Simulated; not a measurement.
# Be2C, PBE: a self-consistent calculation at fixed positions

Program: an electronic-structure code (development build), plane waves with its own PAW datasets. The cell is strained, with displaced atoms. It was generated, and needn't be a real material.

## Input

Lengths are in Å, energies in eV and positions fractional. Keys for the starting density, mixing and convergence are left out.

```yaml
crystal:
  lattice:
    - [0.004234, 2.169124, 2.170562]
    - [2.173591, 0.000713, 2.174082]
    - [2.171446, 2.170499, 0.002859]
  atoms:
    - { symbol: Be, position: [0.258158, 0.245796, 0.236826] }
    - { symbol: Be, position: [0.780723, 0.762601, 0.737869] }
    - { symbol: C, position: [0.017155, 0.005294, 0.000747] }
kpoints:
  mp_grid: { grid: [7, 7, 7], shift: [0.0, 0.0, 0.5] }
magnetization:
  spin_polarized: false
scf:
  occupations: { method: methfessel_paxton, width: 0.0459 }
  lower_state_search: "off"
hamiltonian:
  pseudopotentials: { kind: paw }
  xc: pbe
basis:
  ecutwfc: 420
```

## Result

- Free energy: -437.1155 eV per cell, -145.7052 eV per atom (its zero depends on the PAW datasets)
- Energy extrapolated to zero smearing: -437.1155 eV per cell
- Valence electrons: 8
- k-points at the start of the run: 172
- Spin: not polarised

Electrons near each atom are the smooth valence density's integral over a sphere (radii in Å: Be 1.31, C 1.06). The spheres may overlap, only waves up to 11 Å⁻¹ are summed, and the values aren't ionic charges.

| Atom | Electrons |
|---|---|
| Be 1 | 3.13 |
| Be 2 | 3.12 |
| C 3 | 4.16 |

Long-wave Fourier components of the smooth valence density, as its integral over the cell times exp(-iG·r), in electrons:

| h k l | d, Å | Re | Im |
|---|---|---|---|
| 1 1 1 | 2.509 | 1.88 | -0.29 |
| 0 1 0 | 2.508 | 2.05 | -0.07 |
| 0 0 1 | 2.505 | 2.01 | -0.02 |
| 1 0 0 | 2.502 | 2.05 | -0.22 |
| 1 1 0 | 2.171 | 1.15 | -0.16 |
| 0 1 1 | 2.170 | 1.16 | -0.09 |
| 1 0 1 | 2.170 | 1.15 | -0.17 |
| 1 2 1 | 1.537 | 0.35 | -0.08 |
| 1 1 2 | 1.535 | 0.34 | -0.07 |
| 0 1 -1 | 1.535 | 0.38 | 0.00 |
| 2 1 1 | 1.534 | 0.34 | -0.10 |
| 1 -1 0 | 1.534 | 0.39 | -0.03 |
| 1 0 -1 | 1.533 | 0.38 | -0.03 |
| 1 2 2 | 1.310 | 0.13 | -0.04 |

This state isn't known to be the ground state.
